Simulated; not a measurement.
# CsGe2Sn2, PBE: a self-consistent calculation at fixed positions

Program: an electronic-structure code (development build), plane waves with its own PAW datasets. The cell is a known structure type with other elements put in, then strained and with its atoms displaced. It was generated, and needn't be a real material.

## Input

Lengths are in Å, energies in eV and positions fractional. Keys for the starting density, mixing and convergence are left out.

```yaml
crystal:
  lattice:
    - [0.012524, 4.134556, 0.011755]
    - [4.10823, 0.012524, -0.002482]
    - [2.064898, 2.052131, -7.525301]
  atoms:
    - { symbol: Cs, position: [0.961899, 0.969524, 0.06059] }
    - { symbol: Ge, position: [0.733158, 0.286828, 0.466367] }
    - { symbol: Ge, position: [0.263485, 0.769205, 0.474172] }
    - { symbol: Sn, position: [0.36519, 0.446103, 0.229351] }
    - { symbol: Sn, position: [0.61392, 0.591986, 0.736853] }
kpoints:
  mp_grid: { grid: [5, 5, 3], shift: [0.0, 0.0, 0.0] }
magnetization:
  spin_polarized: false
scf:
  occupations: { method: gaussian, width: 0.2631 }
  lower_state_search: "off"
hamiltonian:
  pseudopotentials: { kind: paw }
  xc: pbe
basis:
  ecutwfc: 420
```

## Result

- Free energy: -26307.0856 eV per cell, -5261.4171 eV per atom (its zero depends on the PAW datasets)
- Energy extrapolated to zero smearing: -26307.0425 eV per cell
- Valence electrons: 65
- k-points at the start of the run: 38
- Spin: not polarised

Electrons near each atom are the smooth valence density's integral over a sphere (radii in Å: Cs 1.40, Ge 1.40, Sn 1.40). The spheres may overlap, only waves up to 11 Å⁻¹ are summed, and the values aren't ionic charges.

| Atom | Electrons |
|---|---|
| Cs 1 | 6.82 |
| Ge 2 | 12.94 |
| Ge 3 | 12.93 |
| Sn 4 | 12.50 |
| Sn 5 | 12.20 |

Long-wave Fourier components of the smooth valence density, as its integral over the cell times exp(-iG·r), in electrons:

| h k l | d, Å | Re | Im |
|---|---|---|---|
| 0 0 1 | 7.530 | -18.2 | -7.52 |
| 1 0 0 | 3.993 | -11.8 | 0.12 |
| 1 0 1 | 3.981 | -7.08 | -2.58 |
| 0 1 1 | 3.965 | -4.09 | -0.71 |
| 0 1 0 | 3.962 | -14.5 | 3.20 |
| 0 0 2 | 3.765 | 4.38 | 0.82 |
| 1 0 -1 | 3.200 | 15.9 | 1.17 |
| 1 0 2 | 3.183 | 11.3 | 0.48 |
| 0 1 2 | 3.181 | 17.5 | -0.41 |
| 0 1 -1 | 3.177 | 11.2 | -0.44 |
| 1 1 1 | 2.923 | -1.06 | 0.51 |
| 1 -1 0 | 2.905 | -0.93 | -0.56 |
| 1 1 0 | 2.728 | 25.1 | -2.28 |
| 1 1 2 | 2.722 | 16.0 | 2.33 |

This state isn't known to be the ground state.
